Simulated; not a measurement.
# Er3Pd3Bi3, r2SCAN: a self-consistent calculation at fixed positions

Program: an electronic-structure code (development build), plane waves with its own PAW datasets. The cell is a known structure type with other elements put in, then strained and with its atoms displaced. It was generated, and needn't be a real material.

## Input

Lengths are in Å, energies in eV and positions fractional. Keys for the starting density, mixing and convergence are left out.

```yaml
crystal:
  lattice:
    - [3.647226, 6.591667, -0.092037]
    - [-3.864204, 6.716939, -0.082252]
    - [-0.004892, -0.050306, 4.005673]
  atoms:
    - { symbol: Er, position: [0.602251, 0.404311, 0.473728], spin: 3.0 }
    - { symbol: Er, position: [0.377531, 0.995126, 0.5379], spin: -3.0 }
    - { symbol: Er, position: [0.016257, 0.588431, 0.501807], spin: 3.0 }
    - { symbol: Pd, position: [0.955027, 0.011464, 0.450529], spin: -1.0 }
    - { symbol: Pd, position: [0.366874, 0.317367, 0.968095], spin: 1.0 }
    - { symbol: Pd, position: [0.654168, 0.673519, 0.965085], spin: -1.0 }
    - { symbol: Bi, position: [0.253591, 0.726111, 0.014606] }
    - { symbol: Bi, position: [0.734541, 0.037392, 0.049111] }
    - { symbol: Bi, position: [0.988893, 0.253132, 0.014494] }
kpoints:
  mp_grid: { grid: [3, 3, 5], shift: [0.5, 0.0, 0.5] }
magnetization:
  spin_polarized: true
scf:
  occupations: { method: gaussian, width: 0.1227 }
hamiltonian:
  pseudopotentials: { kind: paw }
  xc: r2scan
basis:
  ecutwfc: 500
```

## Result

- Free energy: -94493.5615 eV per cell, -10499.2846 eV per atom (its zero depends on the PAW datasets)
- Energy extrapolated to zero smearing: -94493.5300 eV per cell
- Valence electrons: 165
- k-points at the start of the run: 23
- Spin: collinear
- Total spin moment of the cell: about 2.9 μB

Electrons near each atom are the smooth valence density's integral over a sphere (radii in Å: Er 1.40, Pd 1.40, Bi 1.40). The spheres may overlap, only waves up to 11 Å⁻¹ are summed, and the values aren't ionic charges. The spin moments are the program's own, from other spheres that don't overlap.

| Atom | Electrons | Spin moment, μB |
|---|---|---|
| Er 1 | 19.92 | 2.87 |
| Er 2 | 19.80 | -2.80 |
| Er 3 | 19.78 | 2.81 |
| Pd 4 | 17.89 | -0.01 |
| Pd 5 | 17.51 | 0.00 |
| Pd 6 | 17.34 | 0.00 |
| Bi 7 | 13.09 | 0.00 |
| Bi 8 | 13.36 | 0.00 |
| Bi 9 | 13.09 | 0.00 |

Long-wave Fourier components of the smooth valence density, as its integral over the cell times exp(-iG·r), in electrons:

| h k l | d, Å | Re | Im |
|---|---|---|---|
| 1 1 0 | 6.650 | 7.35 | 2.57 |
| 0 1 0 | 6.633 | -0.97 | -4.88 |
| 1 0 0 | 6.448 | -3.60 | 2.81 |
| 0 0 1 | 4.005 | -5.65 | -1.98 |
| 1 2 0 | 3.874 | 12.8 | -16.3 |
| 2 1 0 | 3.764 | 6.35 | 22.6 |
| 1 -1 0 | 3.754 | 4.02 | -10.8 |
| 1 1 -1 | 3.470 | -10.3 | 13.3 |
| 0 1 -1 | 3.444 | -2.79 | 1.63 |
| 1 0 -1 | 3.425 | -18.4 | 8.69 |
| 0 1 1 | 3.413 | -8.29 | -4.64 |
| 1 1 1 | 3.392 | 0.46 | -12.1 |
| 1 0 1 | 3.379 | -4.90 | -7.34 |
| 2 2 0 | 3.325 | 5.78 | 9.37 |

This state isn't known to be the ground state. An open f shell has many self-consistent states, and a run often ends in a higher one.
